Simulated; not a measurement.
# MnF3K, PBE +U with spin-orbit coupling: a self-consistent calculation at fixed positions

Program: an electronic-structure code (development build), plane waves with its own PAW datasets. The cell is a known structure type with other elements put in, at an estimated volume, with no exact symmetry. It was generated, and needn't be a real material.

## Input

Lengths are in Å, energies in eV and positions fractional. Keys for the starting density, mixing and convergence are left out.

```yaml
crystal:
  lattice:
    - [4.39437154, 0.0, 0.0]
    - [0.0, 4.39437154, 0.0]
    - [0.0, 0.0, 4.39437154]
  atoms:
    - { symbol: Mn, position: [0.985848342, 0.998638855, 0.00688455] }
    - { symbol: F, position: [0.506646492, 0.992485216, 0.981921347] }
    - { symbol: F, position: [0.017046756, 0.510756351, 0.999371777] }
    - { symbol: F, position: [0.007413726, 0.000864184, 0.506440635] }
    - { symbol: K, position: [0.486840598, 0.494812167, 0.499906991] }
kpoints:
  mp_grid: { grid: [4, 4, 4], shift: [0.0, 0.0, 0.0] }
magnetization:
  noncollinear: true
  spin_orbit: true
scf:
  occupations: { method: fermi_dirac }
hamiltonian:
  pseudopotentials: { kind: paw_fr }
  xc: pbe
  hubbard:
    projectors: all-electron-ortho-atomic
    sites: [{ species: Mn, l: d, u_eff: 5.57 }]
basis:
  ecutwfc: 420
```

## Result

- Free energy: -7860.4354 eV per cell, -1572.0871 eV per atom (its zero depends on the PAW datasets)
- Energy extrapolated to zero smearing: -7860.3783 eV per cell
- Valence electrons: 45
- k-points at the start of the run: 36
- Spin: spinor wavefunctions, with every site's spin moment under 0.01 μB

Electrons near each atom are the smooth valence density's integral over a sphere (radii in Å: Mn 1.40, F 0.96, K 1.40). The spheres may overlap, only waves up to 11 Å⁻¹ are summed, and the values aren't ionic charges.

| Atom | Electrons |
|---|---|
| Mn 1 | 13.89 |
| F 2 | 6.67 |
| F 3 | 6.67 |
| F 4 | 6.67 |
| K 5 | 7.79 |

Eigenvalues of the Hubbard occupation matrices (spin and orbital together):

- Mn 1 3d: 0.07 0.07 0.07 0.07 0.54 0.54 1.00 1.00 1.00 1.00

Long-wave Fourier components of the smooth valence density, as its integral over the cell times exp(-iG·r), in electrons:

| h k l | d, Å | Re | Im |
|---|---|---|---|
| 0 0 1 | 4.394 | 11.9 | 0.48 |
| 0 1 0 | 4.394 | 12.0 | 0.59 |
| 1 0 0 | 4.394 | 11.9 | -0.17 |
| 0 1 1 | 3.107 | 9.98 | 1.33 |
| 0 1 -1 | 3.107 | 10.0 | 0.55 |
| 1 0 1 | 3.107 | 10.0 | 0.43 |
| 1 0 -1 | 3.107 | 9.97 | 2.11 |
| 1 1 0 | 3.107 | 10.0 | 2.30 |
| 1 -1 0 | 3.107 | 10.0 | 1.61 |
| 1 1 1 | 2.537 | -9.69 | 0.74 |
| 1 1 -1 | 2.537 | -9.79 | 2.32 |
| 1 -1 1 | 2.537 | -9.81 | 0.59 |
| 1 -1 -1 | 2.537 | -9.79 | 2.17 |
| 0 0 2 | 2.197 | 24.7 | -0.05 |

A later search on this cell and these settings reached a state 1036 meV per atom lower, so the state above isn't the ground state.
